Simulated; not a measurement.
# Sr2Mg2F8, r2SCAN: a self-consistent calculation at fixed positions

Program: an electronic-structure code (development build), plane waves with its own PAW datasets. The cell is strained, with displaced atoms. It was generated, and needn't be a real material.

## Input

Lengths are in Å, energies in eV and positions fractional. Keys for the starting density, mixing and convergence are left out.

```yaml
crystal:
  lattice:
    - [3.843663, 0.011748, 0.037752]
    - [1.900215, -7.046021, 0.055354]
    - [-0.054063, 0.028391, -5.513862]
  atoms:
    - { symbol: Sr, position: [0.307707, 0.304823, 0.962309] }
    - { symbol: Sr, position: [0.657312, 0.702892, 0.391789] }
    - { symbol: Mg, position: [0.889355, 0.158228, 0.42266] }
    - { symbol: Mg, position: [0.015125, 0.828636, 0.950874] }
    - { symbol: F, position: [0.820068, 0.31771, 0.68314] }
    - { symbol: F, position: [0.155312, 0.676333, 0.189196] }
    - { symbol: F, position: [0.01061, 0.931185, 0.566683] }
    - { symbol: F, position: [0.006914, 0.058255, 0.069447] }
    - { symbol: F, position: [0.769196, 0.388312, 0.202944] }
    - { symbol: F, position: [0.180774, 0.591949, 0.744447] }
    - { symbol: F, position: [0.336221, 0.203099, 0.405788] }
    - { symbol: F, position: [0.587925, 0.822463, 0.863478] }
kpoints:
  mp_grid: { grid: [5, 3, 3], shift: [0.0, 0.0, 0.5] }
magnetization:
  spin_polarized: false
scf:
  occupations: { method: fermi_dirac, width: 0.0325 }
  lower_state_search: "off"
hamiltonian:
  pseudopotentials: { kind: paw }
  xc: r2scan
basis:
  ecutwfc: 500
```

## Result

- Free energy: -17463.3632 eV per cell, -1455.2803 eV per atom (its zero depends on the PAW datasets)
- Energy extrapolated to zero smearing: -17463.3632 eV per cell
- Valence electrons: 96
- k-points at the start of the run: 23
- Spin: not polarised

Electrons near each atom are the smooth valence density's integral over a sphere (radii in Å: Sr 1.40, Mg 1.40, F 0.96). The spheres may overlap, only waves up to 11 Å⁻¹ are summed, and the values aren't ionic charges.

| Atom | Electrons |
|---|---|
| Sr 1 | 8.10 |
| Sr 2 | 8.10 |
| Mg 3 | 10.72 |
| Mg 4 | 11.31 |
| F 5 | 6.81 |
| F 6 | 6.89 |
| F 7 | 6.81 |
| F 8 | 6.83 |
| F 9 | 6.81 |
| F 10 | 6.77 |
| F 11 | 6.81 |
| F 12 | 6.82 |

Long-wave Fourier components of the smooth valence density, as its integral over the cell times exp(-iG·r), in electrons:

| h k l | d, Å | Re | Im |
|---|---|---|---|
| 0 1 0 | 7.051 | 4.64 | -0.35 |
| 0 0 1 | 5.513 | 2.26 | -2.76 |
| 0 1 -1 | 4.365 | 4.88 | 9.22 |
| 0 1 1 | 4.321 | -8.39 | 9.68 |
| 1 0 0 | 3.714 | 21.5 | 1.88 |
| 1 1 0 | 3.702 | 14.9 | 3.03 |
| 0 2 0 | 3.526 | -20.6 | 1.97 |
| 1 1 -1 | 3.105 | 4.50 | 11.5 |
| 1 0 -1 | 3.104 | -0.63 | -7.95 |
| 1 0 1 | 3.057 | 4.28 | -8.32 |
| 1 1 1 | 3.043 | -7.89 | 5.49 |
| 1 -1 0 | 2.985 | 5.61 | 0.71 |
| 0 2 -1 | 2.984 | 13.9 | 10.3 |
| 1 2 0 | 2.966 | -4.86 | -3.81 |

This state isn't known to be the ground state.
